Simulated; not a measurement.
# Ba2Ti2O6, r2SCAN +U: a self-consistent calculation at fixed positions

Program: an electronic-structure code (development build), plane waves with its own PAW datasets. The cell matches entry 1559964 of the Crystallography Open Database, at 0.995 times its volume per atom.

## Input

Lengths are in Å, energies in eV and positions fractional. Keys for the starting density, mixing and convergence are left out.

```yaml
crystal:
  lattice:
    - [3.98350817, 0.0, 4.0160013]
    - [0.0, 3.98350817, 0.0]
    - [3.98350817, 0.0, -4.0160013]
  atoms:
    - { symbol: Ba, position: [0.0, 0.0, 0.0] }
    - { symbol: Ba, position: [0.5, 0.0, 0.5] }
    - { symbol: Ti, position: [0.011, 0.5, 0.489] }
    - { symbol: Ti, position: [0.511, 0.5, 0.989] }
    - { symbol: O, position: [0.2395, 0.5, 0.2605] }
    - { symbol: O, position: [0.7395, 0.5, 0.7605] }
    - { symbol: O, position: [0.494, 0.0, 0.006] }
    - { symbol: O, position: [0.994, 0.0, 0.506] }
    - { symbol: O, position: [0.244, 0.5, 0.756] }
    - { symbol: O, position: [0.744, 0.5, 0.256] }
kpoints:
  mp_grid: { grid: [3, 5, 3], shift: [0.5, 0.0, 0.5] }
magnetization:
  spin_polarized: true
scf:
  occupations: { method: gaussian, width: 0.118 }
hamiltonian:
  pseudopotentials: { kind: paw }
  xc: r2scan
  hubbard:
    projectors: all-electron-ortho-atomic
    sites: [{ species: Ti, l: d, u_eff: 5.41 }]
basis:
  ecutwfc: 500
```

## Result

- Free energy: -20358.5288 eV per cell, -2035.8529 eV per atom (its zero depends on the PAW datasets)
- Energy extrapolated to zero smearing: -20358.5288 eV per cell
- Valence electrons: 80
- k-points at the start of the run: 12
- Spin: collinear, with every site's spin moment under 0.01 μB

Electrons near each atom are the smooth valence density's integral over a sphere (radii in Å: Ba 1.40, Ti 1.40, O 0.95). The spheres may overlap, only waves up to 11 Å⁻¹ are summed, and the values aren't ionic charges.

| Atom | Electrons |
|---|---|
| Ba 1 | 7.45 |
| Ba 2 | 7.45 |
| Ti 3 | 11.68 |
| Ti 4 | 11.68 |
| O 5 | 5.80 |
| O 6 | 5.80 |
| O 7 | 5.78 |
| O 8 | 5.78 |
| O 9 | 5.78 |
| O 10 | 5.78 |

Long-wave Fourier components of the smooth valence density, as its integral over the cell times exp(-iG·r), in electrons:

| h k l | d, Å | Re | Im |
|---|---|---|---|
| 1 0 -1 | 4.016 | -16.8 | 2.20 |
| 0 1 0 | 3.983 | -16.9 | 0.00 |
| 1 0 1 | 3.983 | -16.9 | 0.00 |
| 0 0 2 | 2.828 | 10.7 | 3.07 |
| 1 1 -1 | 2.828 | 10.7 | -3.07 |
| 1 -1 -1 | 2.828 | 10.7 | -3.07 |
| 2 0 0 | 2.828 | 10.7 | -3.07 |
| 1 1 1 | 2.817 | 10.6 | 0.00 |
| 1 -1 1 | 2.817 | 10.6 | 0.00 |
| 0 1 2 | 2.306 | 14.4 | -3.67 |
| 0 1 -2 | 2.306 | 14.4 | 3.67 |
| 2 1 0 | 2.306 | 14.4 | 3.67 |
| 2 -1 0 | 2.306 | 14.4 | 3.67 |
| 2 0 -2 | 2.008 | 29.2 | 0.95 |

This state isn't known to be the ground state.
